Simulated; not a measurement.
# PrMn2Si2, PBE: a self-consistent calculation at fixed positions

Program: an electronic-structure code (development build), plane waves with its own PAW datasets. The cell is a crystal's, with a point defect. It was generated, and needn't be a real material.

## Input

Lengths are in Å, energies in eV and positions fractional. Keys for the starting density, mixing and convergence are left out.

```yaml
crystal:
  lattice:
    - [-0.114076, 3.870816, -0.025384]
    - [3.859218, -0.114076, -0.074321]
    - [1.970075, 1.911673, -5.133937]
  atoms:
    - { symbol: Pr, position: [0.013615, 0.995705, 0.987021] }
    - { symbol: Mn, position: [0.767992, 0.253751, 0.490485] }
    - { symbol: Si, position: [0.281715, 0.756115, 0.488896] }
    - { symbol: Mn, position: [0.400097, 0.367237, 0.244224] }
    - { symbol: Si, position: [0.614286, 0.626527, 0.76926] }
kpoints:
  mp_grid: { grid: [5, 5, 4], shift: [0.5, 0.5, 0.0] }
magnetization:
  spin_polarized: false
scf:
  occupations: { method: fermi_dirac }
  lower_state_search: "off"
hamiltonian:
  pseudopotentials: { kind: paw }
  xc: pbe
basis:
  ecutwfc: 420
```

## Result

- Free energy: -16005.0576 eV per cell, -3201.0115 eV per atom (its zero depends on the PAW datasets)
- Energy extrapolated to zero smearing: -16004.8818 eV per cell
- Valence electrons: 51
- k-points at the start of the run: 51
- Spin: not polarised

Electrons near each atom are the smooth valence density's integral over a sphere (radii in Å: Pr 1.40, Mn 1.40, Si 1.40). The spheres may overlap, only waves up to 11 Å⁻¹ are summed, and the values aren't ionic charges.

| Atom | Electrons |
|---|---|
| Pr 1 | 10.58 |
| Mn 2 | 14.99 |
| Si 3 | 3.84 |
| Mn 4 | 15.17 |
| Si 5 | 3.89 |

Long-wave Fourier components of the smooth valence density, as its integral over the cell times exp(-iG·r), in electrons:

| h k l | d, Å | Re | Im |
|---|---|---|---|
| 0 0 1 | 5.081 | -5.41 | -10.7 |
| 0 1 1 | 3.649 | -3.54 | 17.2 |
| 1 0 1 | 3.631 | -1.72 | -1.93 |
| 1 0 0 | 3.595 | -2.68 | 3.56 |
| 0 1 0 | 3.556 | -2.10 | -17.1 |
| 1 -1 0 | 2.813 | 4.81 | -1.49 |
| 1 1 1 | 2.651 | 4.51 | 0.23 |
| 0 1 2 | 2.594 | 11.3 | -1.03 |
| 1 0 2 | 2.567 | 11.7 | 14.5 |
| 0 0 2 | 2.540 | 4.03 | 1.37 |
| 1 0 -1 | 2.529 | 8.21 | -16.4 |
| 0 1 -1 | 2.496 | 11.6 | 2.40 |
| 1 -1 -1 | 2.480 | 15.7 | 6.04 |
| 1 -1 1 | 2.443 | 11.8 | -8.76 |

This state isn't known to be the ground state.
